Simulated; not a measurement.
# Pd6Tb2, r2SCAN: a self-consistent calculation at fixed positions

Program: an electronic-structure code (development build), plane waves with its own PAW datasets. The cell is strained, with displaced atoms. It was generated, and needn't be a real material.

## Input

Lengths are in Å, energies in eV and positions fractional. Keys for the starting density, mixing and convergence are left out.

```yaml
crystal:
  lattice:
    - [8.158931, 0.023411, 0.125479]
    - [0.011706, 4.041592, -0.027526]
    - [0.06274, -0.027526, 4.036767]
  atoms:
    - { symbol: Pd, position: [0.002822, 0.487756, 0.483858], spin: 1.0 }
    - { symbol: Pd, position: [0.510976, 0.513276, 0.528113], spin: 1.0 }
    - { symbol: Pd, position: [0.245327, 0.003757, 0.556649], spin: 1.0 }
    - { symbol: Pd, position: [0.75976, 0.010084, 0.487137], spin: 1.0 }
    - { symbol: Pd, position: [0.246225, 0.505854, 0.011735], spin: 1.0 }
    - { symbol: Pd, position: [0.731331, 0.47043, 0.992428], spin: 1.0 }
    - { symbol: Tb, position: [0.00421, 0.041395, 0.993177], spin: 6.0 }
    - { symbol: Tb, position: [0.490796, 0.94665, 0.028996], spin: 6.0 }
kpoints:
  mp_grid: { grid: [3, 5, 5], shift: [0.5, 0.5, 0.5] }
magnetization:
  spin_polarized: true
scf:
  occupations: { method: gaussian, width: 0.042 }
hamiltonian:
  pseudopotentials: { kind: paw }
  xc: r2scan
basis:
  ecutwfc: 500
```

## Result

- Free energy: -61834.4366 eV per cell, -7729.3046 eV per atom (its zero depends on the PAW datasets)
- Energy extrapolated to zero smearing: -61834.4359 eV per cell
- Valence electrons: 146
- k-points at the start of the run: 38
- Spin: collinear
- Total spin moment of the cell: about 12.2 μB

Electrons near each atom are the smooth valence density's integral over a sphere (radii in Å: Pd 1.40, Tb 1.40). The spheres may overlap, only waves up to 11 Å⁻¹ are summed, and the values aren't ionic charges. The spin moments are the program's own, from other spheres that don't overlap.

| Atom | Electrons | Spin moment, μB |
|---|---|---|
| Pd 1 | 17.48 | 0.00 |
| Pd 2 | 17.50 | 0.00 |
| Pd 3 | 17.50 | 0.00 |
| Pd 4 | 17.44 | -0.01 |
| Pd 5 | 17.50 | 0.00 |
| Pd 6 | 17.47 | -0.01 |
| Tb 7 | 17.01 | 5.99 |
| Tb 8 | 16.98 | 6.00 |

Long-wave Fourier components of the smooth valence density, as its integral over the cell times exp(-iG·r), in electrons:

| h k l | d, Å | Re | Im |
|---|---|---|---|
| 1 0 0 | 8.156 | 0.02 | -0.73 |
| 2 0 0 | 4.078 | 0.01 | -4.62 |
| 0 1 0 | 4.041 | -1.20 | -2.21 |
| 0 0 1 | 4.035 | 0.65 | 2.52 |
| 1 0 1 | 3.662 | 1.44 | -3.41 |
| 1 1 0 | 3.630 | 6.24 | -11.1 |
| 1 -1 0 | 3.612 | -0.81 | 8.14 |
| 1 0 -1 | 3.573 | -6.15 | -1.79 |
| 2 0 1 | 2.914 | 0.15 | -4.81 |
| 2 1 0 | 2.879 | -2.50 | 9.85 |
| 0 1 -1 | 2.875 | -1.50 | -1.11 |
| 2 -1 0 | 2.862 | -0.76 | 2.97 |
| 0 1 1 | 2.836 | -0.11 | 1.02 |
| 2 0 -1 | 2.825 | -1.67 | 2.06 |

This state isn't known to be the ground state. An open f shell has many self-consistent states, and a run often ends in a higher one.
